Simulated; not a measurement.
# Sr4Cu2O4Cl4, a composed functional: a self-consistent calculation at fixed positions

Program: an electronic-structure code (development build), plane waves with its own PAW datasets. The cell is a slab in vacuum. It was generated, and needn't be a real material.

## Input

Lengths are in Å, energies in eV and positions fractional. Keys for the starting density, mixing and convergence are left out.

```yaml
crystal:
  lattice:
    - [5.862615, 0.0, 0.0]
    - [2.842483, -7.667188, 0.0]
    - [0.0, 0.0, 21.59626236]
  atoms:
    - { symbol: Sr, position: [0.812863, 0.216155, 0.47400557] }
    - { symbol: Sr, position: [0.228731, 0.210221, 0.60380775] }
    - { symbol: Sr, position: [0.972513, 0.770902, 0.47543475] }
    - { symbol: Sr, position: [0.472749, 0.781896, 0.60365838] }
    - { symbol: Cu, position: [0.327407, 0.975541, 0.47446384] }
    - { symbol: Cu, position: [0.873252, 0.020979, 0.60179961] }
    - { symbol: O, position: [0.580779, 0.007702, 0.39358662] }
    - { symbol: O, position: [0.160288, 0.997188, 0.53172072] }
    - { symbol: O, position: [0.15232, 0.978591, 0.405038] }
    - { symbol: O, position: [0.620138, 0.016239, 0.52770563] }
    - { symbol: Cl, position: [0.556067, 0.63763, 0.46762205] }
    - { symbol: Cl, position: [0.064982, 0.626917, 0.60641338] }
    - { symbol: Cl, position: [0.177188, 0.355974, 0.46116086] }
    - { symbol: Cl, position: [0.728936, 0.297971, 0.6052202] }
kpoints:
  mp_grid: { grid: [4, 3, 1], shift: [0.5, 0.0, 0.0] }
magnetization:
  spin_polarized: false
scf:
  occupations: { method: gaussian, width: 0.0355 }
  lower_state_search: "off"
hamiltonian:
  pseudopotentials: { kind: paw }
  xc: { exchange: { rpbe: 0.9, pbe: 0.1 }, correlation: pbe }
efield:
  axis: 3
  dipole_correction: true
  amplitude: -0.016
basis:
  ecutwfc: 420
```

## Result

- Free energy: -34075.5403 eV per cell, -2433.9672 eV per atom (its zero depends on the PAW datasets)
- Energy extrapolated to zero smearing: -34075.5354 eV per cell
- Valence electrons: 130
- k-points at the start of the run: 6
- Spin: not polarised

Electrons near each atom are the smooth valence density's integral over a sphere (radii in Å: Sr 1.40, Cu 1.40, O 0.95, Cl 1.28). The spheres may overlap, only waves up to 11 Å⁻¹ are summed, and the values aren't ionic charges.

| Atom | Electrons |
|---|---|
| Sr 1 | 8.06 |
| Sr 2 | 8.04 |
| Sr 3 | 7.99 |
| Sr 4 | 7.98 |
| Cu 5 | 20.12 |
| Cu 6 | 18.57 |
| O 7 | 5.25 |
| O 8 | 5.94 |
| O 9 | 5.45 |
| O 10 | 5.56 |
| Cl 11 | 6.24 |
| Cl 12 | 6.23 |
| Cl 13 | 6.24 |
| Cl 14 | 6.37 |

Long-wave Fourier components of the smooth valence density, as the integral over the cell of the density times exp(-iG·r), in electrons:

| h k l | d, Å | Re | Im |
|---|---|---|---|
| 0 0 1 | 21.596 | -114 | 17.4 |
| 0 0 2 | 10.798 | 74.9 | -23.9 |
| 0 1 0 | 7.667 | 51.6 | -1.12 |
| 0 1 1 | 7.225 | -43.0 | 3.27 |
| 0 1 -1 | 7.225 | -48.4 | -2.45 |
| 0 0 3 | 7.199 | -29.1 | 15.4 |
| 0 1 2 | 6.252 | 26.2 | -3.31 |
| 0 1 -2 | 6.252 | 35.1 | 6.07 |
| 1 0 0 | 5.497 | 7.00 | -5.87 |
| 1 1 0 | 5.455 | 6.32 | -11.0 |
| 0 0 4 | 5.399 | -5.12 | 4.07 |
| 1 0 1 | 5.327 | -12.2 | 14.5 |
| 1 0 -1 | 5.327 | 1.67 | -0.94 |
| 1 1 1 | 5.289 | -10.6 | 19.3 |

This state isn't known to be the ground state.
